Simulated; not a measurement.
# AgC2N2S2, PBEsol: a self-consistent calculation at fixed positions

Program: an electronic-structure code (development build), plane waves with its own PAW datasets. The cell is a known structure type with other elements put in, then strained and with its atoms displaced. It was generated, and needn't be a real material.

## Input

Lengths are in Å, energies in eV and positions fractional. Keys for the starting density, mixing and convergence are left out.

```yaml
crystal:
  lattice:
    - [4.156265, 0.009941, 0.111382]
    - [1.775586, 5.510753, 0.044764]
    - [0.72509, 1.171611, 5.913729]
  atoms:
    - { symbol: Ag, position: [0.997114, 0.005828, 0.998488] }
    - { symbol: C, position: [0.226155, 0.514159, 0.788939] }
    - { symbol: C, position: [0.778881, 0.479459, 0.213475] }
    - { symbol: "N", position: [0.836333, 0.281541, 0.160378] }
    - { symbol: "N", position: [0.163185, 0.710651, 0.83673] }
    - { symbol: S, position: [0.322177, 0.227035, 0.718229] }
    - { symbol: S, position: [0.679241, 0.776149, 0.283066] }
kpoints:
  mp_grid: { grid: [5, 4, 3], shift: [0.5, 0.0, 0.5] }
magnetization:
  spin_polarized: false
scf:
  occupations: { method: gaussian, width: 0.0129 }
  lower_state_search: "off"
hamiltonian:
  pseudopotentials: { kind: paw }
  xc: pbesol
basis:
  ecutwfc: 420
```

## Result

- Free energy: -10538.9114 eV per cell, -1505.5588 eV per atom (its zero depends on the PAW datasets)
- Energy extrapolated to zero smearing: -10538.9110 eV per cell
- Valence electrons: 49
- k-points at the start of the run: 31
- Spin: not polarised

Electrons near each atom are the smooth valence density's integral over a sphere (radii in Å: Ag 1.40, C 1.06, N 1.02, S 1.32). The spheres may overlap, only waves up to 11 Å⁻¹ are summed, and the values aren't ionic charges.

| Atom | Electrons |
|---|---|
| Ag 1 | 18.39 |
| C 2 | 4.68 |
| C 3 | 4.52 |
| N 4 | 5.30 |
| N 5 | 5.31 |
| S 6 | 5.49 |
| S 7 | 5.40 |

Long-wave Fourier components of the smooth valence density, as its integral over the cell times exp(-iG·r), in electrons:

| h k l | d, Å | Re | Im |
|---|---|---|---|
| 0 0 1 | 5.893 | 21.2 | 0.20 |
| 0 1 0 | 5.402 | 9.38 | -0.79 |
| 0 1 1 | 4.434 | 13.2 | -0.82 |
| 1 0 0 | 3.941 | 16.6 | 0.25 |
| 1 1 0 | 3.733 | 13.0 | -0.01 |
| 0 1 -1 | 3.645 | 12.2 | -0.54 |
| 1 1 1 | 3.506 | 6.65 | -0.16 |
| 1 0 1 | 3.407 | 31.6 | 0.28 |
| 1 0 -1 | 3.159 | 1.13 | 0.17 |
| 0 0 2 | 2.946 | 1.15 | 0.28 |
| 1 1 -1 | 2.889 | 24.7 | -0.20 |
| 0 1 2 | 2.828 | 8.13 | -0.37 |
| 1 -1 0 | 2.822 | 8.61 | 0.87 |
| 0 2 0 | 2.701 | 5.56 | -0.90 |

This state isn't known to be the ground state.
